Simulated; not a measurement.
# Be2O2, RPBE: a self-consistent calculation at fixed positions

Program: an electronic-structure code (development build), plane waves with its own PAW datasets. The cell is strained, with displaced atoms. It was generated, and needn't be a real material.

## Input

Lengths are in Å, energies in eV and positions fractional. Keys for the starting density, mixing and convergence are left out.

```yaml
crystal:
  lattice:
    - [2.766153, -0.00233, -0.001945]
    - [-1.385095, 2.39355, 0.002975]
    - [-0.003157, 0.003754, 4.486377]
  atoms:
    - { symbol: Be, position: [0.353305, 0.677897, 0.012948] }
    - { symbol: Be, position: [0.683492, 0.357271, 0.499139] }
    - { symbol: O, position: [0.330759, 0.660086, 0.374428] }
    - { symbol: O, position: [0.656601, 0.328004, 0.879054] }
kpoints:
  mp_grid: { grid: [7, 7, 4], shift: [0.0, 0.0, 0.0] }
magnetization:
  spin_polarized: false
scf:
  occupations: { method: fermi_dirac }
  lower_state_search: "off"
hamiltonian:
  pseudopotentials: { kind: paw }
  xc: rpbe
basis:
  ecutwfc: 420
```

## Result

- Free energy: -1331.4463 eV per cell, -332.8616 eV per atom (its zero depends on the PAW datasets)
- Energy extrapolated to zero smearing: -1331.4463 eV per cell
- Valence electrons: 16
- k-points at the start of the run: 99
- Spin: not polarised

Electrons near each atom are the smooth valence density's integral over a sphere (radii in Å: Be 1.31, O 0.95). The spheres may overlap, only waves up to 11 Å⁻¹ are summed, and the values aren't ionic charges.

| Atom | Electrons |
|---|---|
| Be 1 | 4.00 |
| Be 2 | 3.84 |
| O 3 | 5.92 |
| O 4 | 5.88 |

Long-wave Fourier components of the smooth valence density, as the integral over the cell of the density times exp(-iG·r), in electrons:

| h k l | d, Å | Re | Im |
|---|---|---|---|
| 0 0 1 | 4.486 | 0.13 | -0.19 |
| 1 -1 0 | 2.397 | -3.88 | 0.01 |
| 1 0 0 | 2.393 | -4.24 | -0.15 |
| 0 1 0 | 2.392 | -4.13 | -0.11 |
| 0 0 2 | 2.243 | 0.52 | 7.12 |
| 1 -1 -1 | 2.116 | -4.12 | -3.99 |
| 0 1 1 | 2.112 | 4.18 | -3.66 |
| 1 -1 1 | 2.112 | 4.08 | -3.87 |
| 1 0 -1 | 2.112 | 3.74 | 3.92 |
| 1 0 1 | 2.111 | -4.20 | 3.69 |
| 0 1 -1 | 2.110 | -3.85 | -4.06 |
| 1 -1 -2 | 1.639 | -0.04 | 1.94 |
| 0 1 2 | 1.638 | 0.02 | -2.30 |
| 1 0 -2 | 1.637 | -0.15 | 2.36 |

This state isn't known to be the ground state.
